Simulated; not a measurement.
# Pb4Y2, r2SCAN: a self-consistent calculation at fixed positions

Program: an electronic-structure code (development build), plane waves with its own PAW datasets. The cell matches entry 1523371 of the Crystallography Open Database, at 0.973 times its volume per atom.

## Input

Lengths are in Å, energies in eV and positions fractional. Keys for the starting density, mixing and convergence are left out.

```yaml
crystal:
  lattice:
    - [2.25439004, 8.15544179, 0.0]
    - [2.25439004, -8.15544179, 0.0]
    - [0.0, 0.0, -4.40968602]
  atoms:
    - { symbol: Pb, position: [0.43, 0.57, 0.75] }
    - { symbol: Pb, position: [0.57, 0.43, 0.25] }
    - { symbol: "Y", position: [0.1, 0.9, 0.75] }
    - { symbol: "Y", position: [0.9, 0.1, 0.25] }
    - { symbol: Pb, position: [0.75, 0.25, 0.75] }
    - { symbol: Pb, position: [0.25, 0.75, 0.25] }
kpoints:
  mp_grid: { grid: [4, 4, 4], shift: [0.0, 0.0, 0.5] }
magnetization:
  spin_polarized: false
scf:
  occupations: { method: fermi_dirac }
  lower_state_search: "off"
hamiltonian:
  pseudopotentials: { kind: paw }
  xc: r2scan
basis:
  ecutwfc: 500
```

## Result

- Free energy: -55405.9184 eV per cell, -9234.3197 eV per atom (its zero depends on the PAW datasets)
- Energy extrapolated to zero smearing: -55405.8689 eV per cell
- Valence electrons: 78
- k-points at the start of the run: 14
- Spin: not polarised

Electrons near each atom are the smooth valence density's integral over a sphere (radii in Å: Pb 1.40, Y 1.40). The spheres may overlap, only waves up to 11 Å⁻¹ are summed, and the values aren't ionic charges.

| Atom | Electrons |
|---|---|
| Pb 1 | 12.17 |
| Pb 2 | 12.17 |
| Y 3 | 8.84 |
| Y 4 | 8.84 |
| Pb 5 | 12.14 |
| Pb 6 | 12.14 |

Long-wave Fourier components of the smooth valence density, as its integral over the cell times exp(-iG·r), in electrons:

| h k l | d, Å | Re | Im |
|---|---|---|---|
| 1 -1 0 | 8.155 | -3.19 | 0.00 |
| 0 1 0 | 4.346 | -6.48 | 0.00 |
| 1 0 0 | 4.346 | -6.48 | 0.00 |
| 2 -2 0 | 4.078 | 4.45 | 0.00 |
| 1 -1 1 | 3.879 | -1.81 | 0.00 |
| 1 -1 -1 | 3.879 | 1.81 | 0.00 |
| 1 -2 0 | 3.471 | -8.03 | 0.00 |
| 2 -1 0 | 3.471 | -8.03 | 0.00 |
| 0 1 1 | 3.095 | 2.64 | 0.00 |
| 0 1 -1 | 3.095 | -2.64 | 0.00 |
| 1 0 1 | 3.095 | -2.64 | 0.00 |
| 1 0 -1 | 3.095 | 2.64 | 0.00 |
| 2 -2 1 | 2.994 | -8.74 | 0.00 |
| 2 -2 -1 | 2.994 | 8.74 | 0.00 |

This state isn't known to be the ground state.
